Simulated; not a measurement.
# Rh4C8Ce4, PBE: a self-consistent calculation at fixed positions

Program: an electronic-structure code (development build), plane waves with its own PAW datasets. The cell is strained, with displaced atoms. It was generated, and needn't be a real material.

## Input

Lengths are in Å, energies in eV and positions fractional. Keys for the starting density, mixing and convergence are left out.

```yaml
crystal:
  lattice:
    - [3.98737, 0.001905, -0.003083]
    - [0.001905, 3.951585, -0.017788]
    - [-0.011987, -0.069166, 15.3753]
  atoms:
    - { symbol: Rh, position: [0.138, 0.140022, 0.598725] }
    - { symbol: Rh, position: [0.835281, 0.140768, 0.346346] }
    - { symbol: Rh, position: [0.859709, 0.858474, 0.094629] }
    - { symbol: Rh, position: [0.149908, 0.858403, 0.844427] }
    - { symbol: C, position: [0.134802, 0.167436, 0.45931] }
    - { symbol: C, position: [0.835341, 0.154032, 0.20934] }
    - { symbol: C, position: [0.86804, 0.846512, 0.961708] }
    - { symbol: C, position: [0.173481, 0.853629, 0.709127] }
    - { symbol: C, position: [0.150503, 0.655027, 0.63769] }
    - { symbol: C, position: [0.339815, 0.148831, 0.391799] }
    - { symbol: C, position: [0.863402, 0.349503, 0.13672] }
    - { symbol: C, position: [0.652926, 0.851526, 0.884214] }
    - { symbol: Ce, position: [0.345083, 0.348901, 0.999962] }
    - { symbol: Ce, position: [0.638196, 0.334453, 0.751419] }
    - { symbol: Ce, position: [0.645198, 0.640956, 0.501514] }
    - { symbol: Ce, position: [0.337697, 0.648298, 0.249284] }
kpoints:
  mp_grid: { grid: [5, 5, 2], shift: [0.0, 0.0, 0.0] }
magnetization:
  spin_polarized: false
scf:
  occupations: { method: fermi_dirac }
  lower_state_search: "off"
hamiltonian:
  pseudopotentials: { kind: paw }
  xc: pbe
basis:
  ecutwfc: 420
```

## Result

- Free energy: -53925.6260 eV per cell, -3370.3516 eV per atom (its zero depends on the PAW datasets)
- Energy extrapolated to zero smearing: -53925.1511 eV per cell
- Valence electrons: 148
- k-points at the start of the run: 26
- Spin: not polarised

Electrons near each atom are the smooth valence density's integral over a sphere (radii in Å: Rh 1.40, C 1.06, Ce 1.40). The spheres may overlap, only waves up to 11 Å⁻¹ are summed, and the values aren't ionic charges.

| Atom | Electrons |
|---|---|
| Rh 1 | 16.73 |
| Rh 2 | 16.63 |
| Rh 3 | 16.73 |
| Rh 4 | 16.69 |
| C 5 | 4.27 |
| C 6 | 4.19 |
| C 7 | 4.04 |
| C 8 | 4.28 |
| C 9 | 4.27 |
| C 10 | 4.26 |
| C 11 | 4.21 |
| C 12 | 4.03 |
| Ce 13 | 9.29 |
| Ce 14 | 9.30 |
| Ce 15 | 9.29 |
| Ce 16 | 9.28 |

Long-wave Fourier components of the smooth valence density, as its integral over the cell times exp(-iG·r), in electrons:

| h k l | d, Å | Re | Im |
|---|---|---|---|
| 0 0 1 | 15.375 | 0.14 | 0.68 |
| 0 0 2 | 7.687 | -0.35 | -0.39 |
| 0 0 3 | 5.125 | 0.36 | -0.93 |
| 1 0 0 | 3.987 | 22.3 | -0.42 |
| 0 1 0 | 3.951 | 23.9 | -0.76 |
| 1 0 -1 | 3.861 | -21.5 | 5.73 |
| 1 0 1 | 3.858 | 23.4 | 5.41 |
| 0 0 4 | 3.844 | -16.9 | -21.1 |
| 0 1 -1 | 3.835 | 6.85 | 20.0 |
| 0 1 1 | 3.819 | -6.28 | 22.1 |
| 1 0 -2 | 3.542 | 1.34 | 8.75 |
| 1 0 2 | 3.537 | -0.41 | -7.39 |
| 0 1 -2 | 3.527 | -0.42 | -5.90 |
| 0 1 2 | 3.502 | 0.16 | 6.11 |

This state isn't known to be the ground state.
